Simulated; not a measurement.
# LaV2Si2, PBE: a self-consistent calculation at fixed positions

Program: an electronic-structure code (development build), plane waves with its own PAW datasets. The cell is a known structure type with other elements put in, then strained and with its atoms displaced. It was generated, and needn't be a real material.

## Input

Lengths are in Å, energies in eV and positions fractional. Keys for the starting density, mixing and convergence are left out.

```yaml
crystal:
  lattice:
    - [0.004129, 4.287602, -0.040498]
    - [4.205788, 0.004129, 0.027937]
    - [2.072746, 2.192562, -5.004161]
  atoms:
    - { symbol: La, position: [0.039685, 0.002485, 0.983301] }
    - { symbol: V, position: [0.745216, 0.267341, 0.485874] }
    - { symbol: V, position: [0.254529, 0.752755, 0.50392] }
    - { symbol: Si, position: [0.369455, 0.386905, 0.26095] }
    - { symbol: Si, position: [0.615858, 0.614092, 0.750128] }
kpoints:
  mp_grid: { grid: [5, 5, 4], shift: [0.0, 0.5, 0.0] }
magnetization:
  spin_polarized: false
scf:
  occupations: { method: fermi_dirac }
  lower_state_search: "off"
hamiltonian:
  pseudopotentials: { kind: paw }
  xc: pbe
basis:
  ecutwfc: 420
```

## Result

- Free energy: -13348.2742 eV per cell, -2669.6548 eV per atom (its zero depends on the PAW datasets)
- Energy extrapolated to zero smearing: -13348.1839 eV per cell
- Valence electrons: 45
- k-points at the start of the run: 51
- Spin: not polarised

Electrons near each atom are the smooth valence density's integral over a sphere (radii in Å: La 1.40, V 1.40, Si 1.40). The spheres may overlap, only waves up to 11 Å⁻¹ are summed, and the values aren't ionic charges.

| Atom | Electrons |
|---|---|
| La 1 | 8.28 |
| V 2 | 12.35 |
| V 3 | 12.35 |
| Si 4 | 3.74 |
| Si 5 | 3.68 |

Long-wave Fourier components of the smooth valence density, as its integral over the cell times exp(-iG·r), in electrons:

| h k l | d, Å | Re | Im |
|---|---|---|---|
| 0 0 1 | 4.997 | -14.6 | 0.09 |
| 1 0 1 | 3.967 | 4.92 | -0.84 |
| 1 0 0 | 3.913 | 2.29 | -1.60 |
| 0 1 0 | 3.895 | 1.97 | -0.03 |
| 0 1 1 | 3.858 | 3.15 | 0.62 |
| 1 1 1 | 3.005 | -10.5 | -0.11 |
| 1 -1 0 | 2.999 | -10.5 | -1.87 |
| 1 0 2 | 2.655 | 2.22 | -0.29 |
| 0 1 -1 | 2.628 | 5.63 | -0.48 |
| 1 0 -1 | 2.607 | 3.52 | -0.94 |
| 1 -1 1 | 2.597 | 17.6 | 1.02 |
| 0 1 2 | 2.595 | 5.05 | 0.50 |
| 1 1 2 | 2.580 | 17.3 | -0.14 |
| 1 1 0 | 2.571 | 17.5 | -1.66 |

This state isn't known to be the ground state.
